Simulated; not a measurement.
# NiSb2, a composed functional: a self-consistent calculation at fixed positions

Program: an electronic-structure code (development build), plane waves with its own PAW datasets. The cell is a known structure type with other elements put in, at an estimated volume. It was generated, and needn't be a real material.

## Input

Lengths are in Å, energies in eV and positions fractional. Keys for the starting density, mixing and convergence are left out.

```yaml
crystal:
  lattice:
    - [3.620852, 0.0, 0.0]
    - [-1.810426, 3.135752, 0.0]
    - [0.0, -2.090498, 5.905299]
  atoms:
    - { symbol: Ni, position: [0.0, 0.0, 0.0] }
    - { symbol: Sb, position: [0.25, 0.5, 0.75] }
    - { symbol: Sb, position: [0.75, 0.5, 0.25] }
kpoints:
  mp_grid: { grid: [4, 4, 2], shift: [0, 0, 0] }
magnetization:
  spin_polarized: false
scf:
  occupations: { method: fermi_dirac }
hamiltonian:
  pseudopotentials: { kind: paw }
  xc:
    exchange: pbe
    correlation: pbe
    exx: [{ coeff: 0.317, omega: 0.808 }, { coeff: 0.082 }]
basis:
  ecutwfc: 420
```

## Result

The hybrid ran on the mesh above. Its free energy and density were then corrected to a 6×6×3 mesh, by adding the change that a PBE run showed between the two meshes.

- Free energy: -18816.1911 eV per cell, -6272.0637 eV per atom (its zero depends on the PAW datasets)
- Valence electrons: 48
- k-points at the start of the run: 14
- Spin: not polarised

Electrons near each atom are the smooth valence density's integral over a sphere (radii in Å: Ni 1.38, Sb 1.40). The spheres may overlap, only waves up to 11 Å⁻¹ are summed, and the values aren't ionic charges.

| Atom | Electrons |
|---|---|
| Ni 1 | 17.97 |
| Sb 2 | 13.07 |
| Sb 3 | 13.07 |

Long-wave Fourier components of the smooth valence density, as its integral over the cell times exp(-iG·r), in electrons:

| h k l | d, Å | Re | Im |
|---|---|---|---|
| 0 0 1 | 5.905 | 16.6 | 0.00 |
| 0 1 -1 | 3.088 | 13.9 | 0.00 |
| 1 0 0 | 3.088 | 13.9 | 0.00 |
| 1 -1 0 | 3.088 | 13.9 | 0.00 |
| 0 1 0 | 2.956 | -3.89 | 0.00 |
| 1 0 -1 | 2.956 | -3.88 | 0.00 |
| 1 -1 1 | 2.956 | -3.88 | 0.00 |
| 0 0 2 | 2.953 | -3.82 | 0.00 |
| 0 1 -2 | 2.559 | 27.8 | 0.00 |
| 1 0 1 | 2.559 | 27.8 | 0.00 |
| 1 -1 -1 | 2.559 | 27.8 | 0.00 |
| 0 1 1 | 2.348 | 11.9 | 0.00 |
| 1 0 -2 | 2.348 | 11.9 | 0.00 |
| 1 -1 2 | 2.348 | 11.9 | 0.00 |

This state isn't known to be the ground state.
